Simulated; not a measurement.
# Li4Mg8, PBE: a self-consistent calculation at fixed positions

Program: an electronic-structure code (development build), plane waves with its own PAW datasets. The cell is a known structure type with other elements put in, then strained and with its atoms displaced. It was generated, and needn't be a real material.

## Input

Lengths are in Å, energies in eV and positions fractional. Keys for the starting density, mixing and convergence are left out.

```yaml
crystal:
  lattice:
    - [2.78108, 4.868245, 0.120756]
    - [-2.720968, 4.83354, 0.066898]
    - [0.087099, 0.175209, 8.985016]
  atoms:
    - { symbol: Li, position: [0.378338, 0.305687, 0.038693] }
    - { symbol: Li, position: [0.662528, 0.665938, 0.545429] }
    - { symbol: Li, position: [0.314013, 0.350321, 0.459708] }
    - { symbol: Li, position: [0.637329, 0.610532, 0.941326] }
    - { symbol: Mg, position: [0.002412, 0.032598, 0.989017] }
    - { symbol: Mg, position: [0.003915, 0.97347, 0.506907] }
    - { symbol: Mg, position: [0.832511, 0.824217, 0.256597] }
    - { symbol: Mg, position: [0.134114, 0.698438, 0.757105] }
    - { symbol: Mg, position: [0.32991, 0.857171, 0.21974] }
    - { symbol: Mg, position: [0.178497, 0.148795, 0.761713] }
    - { symbol: Mg, position: [0.850581, 0.301737, 0.279002] }
    - { symbol: Mg, position: [0.657899, 0.188339, 0.766184] }
kpoints:
  mp_grid: { grid: [4, 4, 2], shift: [0.0, 0.0, 0.0] }
magnetization:
  spin_polarized: false
scf:
  occupations: { method: fermi_dirac }
  lower_state_search: "off"
hamiltonian:
  pseudopotentials: { kind: paw }
  xc: pbe
basis:
  ecutwfc: 420
```

## Result

- Free energy: -16206.2515 eV per cell, -1350.5210 eV per atom (its zero depends on the PAW datasets)
- Energy extrapolated to zero smearing: -16206.1807 eV per cell
- Valence electrons: 92
- k-points at the start of the run: 20
- Spin: not polarised

Electrons near each atom are the smooth valence density's integral over a sphere (radii in Å: Li 1.40, Mg 1.40). The spheres may overlap, only waves up to 11 Å⁻¹ are summed, and the values aren't ionic charges.

| Atom | Electrons |
|---|---|
| Li 1 | 2.59 |
| Li 2 | 2.53 |
| Li 3 | 2.53 |
| Li 4 | 2.61 |
| Mg 5 | 9.19 |
| Mg 6 | 9.09 |
| Mg 7 | 9.02 |
| Mg 8 | 9.14 |
| Mg 9 | 9.05 |
| Mg 10 | 9.11 |
| Mg 11 | 9.09 |
| Mg 12 | 9.11 |

Long-wave Fourier components of the smooth valence density, as its integral over the cell times exp(-iG·r), in electrons:

| h k l | d, Å | Re | Im |
|---|---|---|---|
| 0 0 1 | 8.979 | 1.69 | 1.74 |
| 1 1 0 | 4.848 | 22.0 | -1.76 |
| 1 0 0 | 4.809 | 21.4 | -0.43 |
| 0 1 0 | 4.760 | 23.3 | -1.37 |
| 0 0 2 | 4.489 | -24.2 | 5.03 |
| 1 1 1 | 4.336 | -9.89 | -0.24 |
| 1 0 1 | 4.304 | 8.42 | -2.38 |
| 0 1 1 | 4.210 | 12.0 | -2.74 |
| 0 1 -1 | 4.202 | -8.46 | -2.12 |
| 1 1 -1 | 4.199 | 12.7 | -5.84 |
| 1 0 -1 | 4.178 | -13.7 | -2.90 |
| 1 1 2 | 3.359 | 4.17 | 1.15 |
| 1 0 2 | 3.342 | -2.36 | 3.18 |
| 0 1 2 | 3.270 | 6.70 | -2.32 |

This state isn't known to be the ground state.
